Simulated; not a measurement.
# Re4Co4CB3, a composed functional: a self-consistent calculation at fixed positions

Program: an electronic-structure code (development build), plane waves with its own PAW datasets. The cell is a crystal's, with a point defect. It was generated, and needn't be a real material.

## Input

Lengths are in Å, energies in eV and positions fractional. Keys for the starting density, mixing and convergence are left out.

```yaml
crystal:
  lattice:
    - [5.587825, -0.015758, -0.022756]
    - [-0.008987, 3.223269, 0.001606]
    - [-0.026406, 0.003268, 6.476083]
  atoms:
    - { symbol: Re, position: [0.014318, 0.211358, 0.201658] }
    - { symbol: Re, position: [0.46603, 0.781058, 0.701483] }
    - { symbol: Re, position: [0.508877, 0.179497, 0.313113] }
    - { symbol: Re, position: [0.951582, 0.717335, 0.837821] }
    - { symbol: Co, position: [0.145311, 0.263508, 0.540183] }
    - { symbol: Co, position: [0.354621, 0.743815, 0.070135] }
    - { symbol: Co, position: [0.64366, 0.258049, 0.946549] }
    - { symbol: Co, position: [0.841389, 0.749665, 0.458788] }
    - { symbol: C, position: [0.78622, 0.219319, 0.638125] }
    - { symbol: B, position: [0.738552, 0.737141, 0.12607] }
    - { symbol: B, position: [0.26216, 0.257485, 0.868372] }
    - { symbol: B, position: [0.271988, 0.8211, 0.36136] }
kpoints:
  mp_grid: { grid: [3, 6, 3], shift: [0.5, 0.5, 0.5] }
magnetization:
  spin_polarized: false
scf:
  occupations: { method: fermi_dirac }
  lower_state_search: "off"
hamiltonian:
  pseudopotentials: { kind: paw }
  xc: { exchange: rpw86, correlation: pbe }
basis:
  ecutwfc: 420
```

## Result

- Free energy: -65106.0294 eV per cell, -5425.5025 eV per atom (its zero depends on the PAW datasets)
- Energy extrapolated to zero smearing: -65105.8823 eV per cell
- Valence electrons: 141
- k-points at the start of the run: 27
- Spin: not polarised

Electrons near each atom are the smooth valence density's integral over a sphere (radii in Å: Re 1.40, Co 1.39, C 1.06, B 1.15). The spheres may overlap, only waves up to 11 Å⁻¹ are summed, and the values aren't ionic charges.

| Atom | Electrons |
|---|---|
| Re 1 | 14.10 |
| Re 2 | 13.97 |
| Re 3 | 14.44 |
| Re 4 | 14.03 |
| Co 5 | 17.83 |
| Co 6 | 18.06 |
| Co 7 | 18.08 |
| Co 8 | 17.84 |
| C 9 | 3.93 |
| B 10 | 3.39 |
| B 11 | 3.22 |
| B 12 | 3.98 |

Long-wave Fourier components of the smooth valence density, as its integral over the cell times exp(-iG·r), in electrons:

| h k l | d, Å | Re | Im |
|---|---|---|---|
| 0 0 1 | 6.476 | 0.00 | -1.80 |
| 1 0 0 | 5.588 | -1.44 | 2.18 |
| 1 0 -1 | 4.248 | -12.6 | 0.99 |
| 1 0 1 | 4.214 | -21.5 | 1.23 |
| 0 0 2 | 3.238 | 16.0 | 1.44 |
| 0 1 0 | 3.223 | 4.61 | -0.17 |
| 0 1 1 | 2.887 | -10.5 | -2.95 |
| 0 1 -1 | 2.885 | 4.75 | 7.64 |
| 1 0 -2 | 2.812 | 24.6 | 1.37 |
| 1 -1 0 | 2.799 | -3.45 | 1.67 |
| 2 0 0 | 2.794 | 8.43 | 5.95 |
| 1 0 2 | 2.792 | -17.4 | 3.40 |
| 1 1 0 | 2.785 | -5.25 | -2.33 |
| 1 -1 -1 | 2.574 | -29.2 | -2.41 |

This state isn't known to be the ground state.
